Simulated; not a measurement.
# O6Ga2In2, PBE: a self-consistent calculation at fixed positions

Program: an electronic-structure code (development build), plane waves with its own PAW datasets. The cell is strained, with displaced atoms. It was generated, and needn't be a real material.

## Input

Lengths are in Å, energies in eV and positions fractional. Keys for the starting density, mixing and convergence are left out.

```yaml
crystal:
  lattice:
    - [1.692755, 2.992196, 0.159039]
    - [-1.656373, 2.971191, 0.090816]
    - [0.248136, 0.524676, 11.725113]
  atoms:
    - { symbol: O, position: [0.332741, 0.333531, 0.087997] }
    - { symbol: O, position: [0.670857, 0.659812, 0.58902] }
    - { symbol: O, position: [0.340436, 0.325605, 0.413248] }
    - { symbol: O, position: [0.65362, 0.666172, 0.912516] }
    - { symbol: O, position: [0.003913, 0.988265, 0.251944] }
    - { symbol: O, position: [0.992288, 0.003433, 0.751206] }
    - { symbol: Ga, position: [0.325726, 0.339232, 0.245511] }
    - { symbol: Ga, position: [0.666217, 0.669578, 0.749949] }
    - { symbol: In, position: [0.995999, 0.999413, 0.001077] }
    - { symbol: In, position: [0.994155, 0.99914, 0.49933] }
kpoints:
  mp_grid: { grid: [6, 6, 2], shift: [0.5, 0.0, 0.0] }
magnetization:
  spin_polarized: false
scf:
  occupations: { method: fermi_dirac }
  lower_state_search: "off"
hamiltonian:
  pseudopotentials: { kind: paw }
  xc: pbe
basis:
  ecutwfc: 420
```

## Result

- Free energy: -22167.7936 eV per cell, -2216.7794 eV per atom (its zero depends on the PAW datasets)
- Energy extrapolated to zero smearing: -22167.7936 eV per cell
- Valence electrons: 88
- k-points at the start of the run: 36
- Spin: not polarised

Electrons near each atom are the smooth valence density's integral over a sphere (radii in Å: O 0.95, Ga 1.40, In 1.40). The spheres may overlap, only waves up to 11 Å⁻¹ are summed, and the values aren't ionic charges.

| Atom | Electrons |
|---|---|
| O 1 | 5.76 |
| O 2 | 5.73 |
| O 3 | 5.71 |
| O 4 | 5.73 |
| O 5 | 5.73 |
| O 6 | 5.73 |
| Ga 7 | 12.96 |
| Ga 8 | 12.96 |
| In 9 | 11.56 |
| In 10 | 11.53 |

Long-wave Fourier components of the smooth valence density, as the integral over the cell of the density times exp(-iG·r), in electrons:

| h k l | d, Å | Re | Im |
|---|---|---|---|
| 0 0 1 | 11.686 | 0.31 | -0.06 |
| 0 0 2 | 5.843 | -2.23 | -0.56 |
| 0 0 3 | 3.895 | -0.75 | -0.34 |
| 1 1 0 | 2.973 | 6.24 | 0.67 |
| 1 1 1 | 2.942 | 23.8 | 0.07 |
| 1 0 0 | 2.929 | 5.92 | 0.30 |
| 0 0 4 | 2.921 | 30.6 | 0.77 |
| 0 1 0 | 2.905 | 5.76 | 0.35 |
| 1 0 1 | 2.895 | -24.1 | -1.10 |
| 1 1 -1 | 2.824 | -23.0 | -0.11 |
| 0 1 1 | 2.823 | -22.7 | 0.10 |
| 0 1 -1 | 2.814 | 22.3 | -0.17 |
| 1 0 -1 | 2.790 | 22.9 | -0.06 |
| 1 1 2 | 2.747 | 10.9 | 0.77 |

This state isn't known to be the ground state.
